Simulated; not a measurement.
# OsZr, HSE06: a self-consistent calculation at fixed positions

Program: an electronic-structure code (development build), plane waves with its own PAW datasets. The cell is a known structure type with other elements put in, at an estimated volume. It was generated, and needn't be a real material.

## Input

Lengths are in Å, energies in eV and positions fractional. Keys for the starting density, mixing and convergence are left out.

```yaml
crystal:
  lattice:
    - [3.230019, 0.0, 0.0]
    - [0.0, 3.230019, 0.0]
    - [0.0, 0.0, 3.230019]
  atoms:
    - { symbol: Os, position: [0.0, 0.0, 0.0] }
    - { symbol: Zr, position: [0.5, 0.5, 0.5] }
kpoints:
  mp_grid: { grid: [4, 4, 4], shift: [0, 0, 0] }
magnetization:
  spin_polarized: false
scf:
  occupations: { method: cold, width: 0.0121 }
hamiltonian:
  pseudopotentials: { kind: paw }
  xc: hse06
basis:
  ecutwfc: 420
```

## Result

The hybrid ran on the mesh above. Its free energy and density were then corrected to a 6×6×6 mesh, by adding the change that a PBE run showed between the two meshes.

- Free energy: -15573.2981 eV per cell, -7786.6490 eV per atom (its zero depends on the PAW datasets)
- Valence electrons: 28
- k-points at the start of the run: 10
- Spin: not polarised

Electrons near each atom are the smooth valence density's integral over a sphere (radii in Å: Os 1.40, Zr 1.40). The spheres may overlap, only waves up to 11 Å⁻¹ are summed, and the values aren't ionic charges.

| Atom | Electrons |
|---|---|
| Os 1 | 14.98 |
| Zr 2 | 10.29 |

Long-wave Fourier components of the smooth valence density, as its integral over the cell times exp(-iG·r), in electrons:

| h k l | d, Å | Re | Im |
|---|---|---|---|
| 0 0 1 | 3.230 | 3.36 | 0.00 |
| 0 1 0 | 3.230 | 3.36 | 0.00 |
| 1 0 0 | 3.230 | 3.36 | 0.00 |
| 0 1 1 | 2.284 | 10.3 | 0.00 |
| 0 1 -1 | 2.284 | 10.3 | 0.00 |
| 1 0 1 | 2.284 | 10.3 | 0.00 |
| 1 0 -1 | 2.284 | 10.3 | 0.00 |
| 1 1 0 | 2.284 | 10.3 | 0.00 |
| 1 -1 0 | 2.284 | 10.3 | 0.00 |
| 1 1 1 | 1.865 | 1.66 | 0.00 |
| 1 1 -1 | 1.865 | 1.66 | 0.00 |
| 1 -1 1 | 1.865 | 1.66 | 0.00 |
| 1 -1 -1 | 1.865 | 1.66 | 0.00 |
| 0 0 2 | 1.615 | 4.89 | 0.00 |

This state isn't known to be the ground state.
